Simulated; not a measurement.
# Fe2O4Ag2, PBE: a self-consistent calculation at fixed positions

Program: an electronic-structure code (development build), plane waves with its own PAW datasets. The cell matches entry 2105341 of the Crystallography Open Database, at 1.031 times its volume per atom.

## Input

Lengths are in Å, energies in eV and positions fractional. Keys for the starting density, mixing and convergence are left out.

```yaml
crystal:
  lattice:
    - [3.07036891, 0.0, 0.0]
    - [-1.53518445, 2.65901626, 0.0]
    - [0.0, 0.0, 12.52294262]
  atoms:
    - { symbol: Fe, position: [0.0, 0.0, 0.0] }
    - { symbol: Fe, position: [0.0, 0.0, 0.5] }
    - { symbol: O, position: [0.3333, 0.6667, 0.0833] }
    - { symbol: O, position: [0.6666, 0.3333, 0.5833] }
    - { symbol: O, position: [0.3333, 0.6667, 0.4167] }
    - { symbol: O, position: [0.6667, 0.3334, 0.9167] }
    - { symbol: Ag, position: [0.3333, 0.6667, 0.25] }
    - { symbol: Ag, position: [0.6666, 0.3333, 0.75] }
kpoints:
  mp_grid: { grid: [7, 7, 2], shift: [0.0, 0.0, 0.0] }
magnetization:
  spin_polarized: true
scf:
  occupations: { method: fermi_dirac }
hamiltonian:
  pseudopotentials: { kind: paw }
  xc: pbe
basis:
  ecutwfc: 420
```

## Result

- Free energy: -26408.1649 eV per cell, -3301.0206 eV per atom (its zero depends on the PAW datasets)
- Energy extrapolated to zero smearing: -26408.0842 eV per cell
- Valence electrons: 94
- k-points at the start of the run: 50
- Spin: collinear
- Total spin moment of the cell: about 0.0 μB

Electrons near each atom are the smooth valence density's integral over a sphere (radii in Å: Fe 1.40, O 0.95, Ag 1.40). The spheres may overlap, only waves up to 11 Å⁻¹ are summed, and the values aren't ionic charges. The spin moments are the program's own, from other spheres that don't overlap.

| Atom | Electrons | Spin moment, μB |
|---|---|---|
| Fe 1 | 15.65 | 3.63 |
| Fe 2 | 15.65 | -3.63 |
| O 3 | 5.66 | 0.26 |
| O 4 | 5.66 | -0.26 |
| O 5 | 5.66 | -0.26 |
| O 6 | 5.66 | 0.26 |
| Ag 7 | 18.09 | 0.00 |
| Ag 8 | 18.09 | 0.00 |

Long-wave Fourier components of the smooth valence density, as its integral over the cell times exp(-iG·r), in electrons:

| h k l | d, Å | Re | Im |
|---|---|---|---|
| 0 0 2 | 6.261 | 6.04 | 0.00 |
| 0 0 4 | 3.131 | 39.8 | 0.00 |
| 1 0 0 | 2.659 | 1.27 | 0.00 |
| 1 -1 0 | 2.659 | 1.27 | -0.01 |
| 0 1 0 | 2.659 | 1.27 | 0.00 |
| 1 0 1 | 2.601 | -26.3 | -0.01 |
| 1 0 -1 | 2.601 | 26.3 | 0.01 |
| 1 -1 1 | 2.601 | 26.3 | 0.01 |
| 1 -1 -1 | 2.601 | -26.3 | -0.01 |
| 0 1 1 | 2.601 | 26.3 | 0.00 |
| 0 1 -1 | 2.601 | -26.3 | 0.00 |
| 1 0 2 | 2.447 | 26.5 | 0.00 |
| 1 0 -2 | 2.447 | 26.5 | 0.00 |
| 1 -1 2 | 2.447 | 26.5 | 0.00 |

This state isn't known to be the ground state.
